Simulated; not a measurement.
# Zn2Cr3S8, a composed functional: a self-consistent calculation at fixed positions

Program: an electronic-structure code (development build), plane waves with its own PAW datasets. The cell is a crystal's, with a point defect. It was generated, and needn't be a real material.

## Input

Lengths are in Å, energies in eV and positions fractional. Keys for the starting density, mixing and convergence are left out.

```yaml
crystal:
  lattice:
    - [0.081472, 5.063977, 4.926126]
    - [5.093352, -0.00204, 5.009637]
    - [5.041032, 5.095169, 0.05028]
  atoms:
    - { symbol: Zn, position: [0.141732, 0.109273, 0.143919] }
    - { symbol: Zn, position: [0.874065, 0.873994, 0.886288] }
    - { symbol: Cr, position: [0.499071, 0.502867, 0.494122] }
    - { symbol: Cr, position: [0.003025, 0.483853, 0.495473] }
    - { symbol: Cr, position: [0.489236, 0.995845, 0.515395] }
    - { symbol: S, position: [0.261286, 0.2516, 0.264751] }
    - { symbol: S, position: [0.285238, 0.76217, 0.735143] }
    - { symbol: S, position: [0.270313, 0.260108, 0.717508] }
    - { symbol: S, position: [0.742013, 0.273236, 0.746854] }
    - { symbol: S, position: [0.715388, 0.274744, 0.252956] }
    - { symbol: S, position: [0.727723, 0.73064, 0.756956] }
    - { symbol: S, position: [0.245467, 0.720472, 0.277123] }
    - { symbol: S, position: [0.720507, 0.728438, 0.301946] }
kpoints:
  mp_grid: { grid: [3, 3, 3], shift: [0.5, 0.0, 0.5] }
magnetization:
  spin_polarized: false
scf:
  occupations: { method: fermi_dirac }
  lower_state_search: "off"
hamiltonian:
  pseudopotentials: { kind: paw }
  xc:
    exchange: { pbe: { weight: 1.0, kappa: 0.999, mu: 0.2479 } }
    correlation: pbe
basis:
  ecutwfc: 420
```

## Result

- Free energy: -24111.5767 eV per cell, -1854.7367 eV per atom (its zero depends on the PAW datasets)
- Energy extrapolated to zero smearing: -24111.2876 eV per cell
- Valence electrons: 114
- k-points at the start of the run: 14
- Spin: not polarised

Electrons near each atom are the smooth valence density's integral over a sphere (radii in Å: Zn 1.40, Cr 1.40, S 1.32). The spheres may overlap, only waves up to 11 Å⁻¹ are summed, and the values aren't ionic charges.

| Atom | Electrons |
|---|---|
| Zn 1 | 11.41 |
| Zn 2 | 11.32 |
| Cr 3 | 13.51 |
| Cr 4 | 13.38 |
| Cr 5 | 13.53 |
| S 6 | 5.36 |
| S 7 | 5.37 |
| S 8 | 5.40 |
| S 9 | 5.29 |
| S 10 | 5.25 |
| S 11 | 5.21 |
| S 12 | 5.33 |
| S 13 | 5.47 |

Long-wave Fourier components of the smooth valence density, as its integral over the cell times exp(-iG·r), in electrons:

| h k l | d, Å | Re | Im |
|---|---|---|---|
| 0 1 0 | 5.846 | -0.12 | 0.05 |
| 1 1 1 | 5.842 | 0.50 | 2.34 |
| 0 0 1 | 5.762 | -26.3 | -0.78 |
| 1 0 0 | 5.715 | -2.80 | -1.87 |
| 1 0 1 | 5.080 | 10.0 | 0.94 |
| 0 1 1 | 5.025 | 12.0 | 2.69 |
| 1 1 0 | 4.941 | -11.5 | -4.09 |
| 1 1 2 | 3.583 | -28.3 | 3.87 |
| 1 2 1 | 3.572 | -7.85 | 0.45 |
| 1 -1 0 | 3.562 | 8.16 | -1.84 |
| 0 1 -1 | 3.554 | 28.7 | 0.12 |
| 2 1 1 | 3.530 | -8.27 | 2.61 |
| 1 0 -1 | 3.477 | 28.6 | 3.76 |
| 1 -1 1 | 3.061 | 18.6 | -4.16 |

This state isn't known to be the ground state.
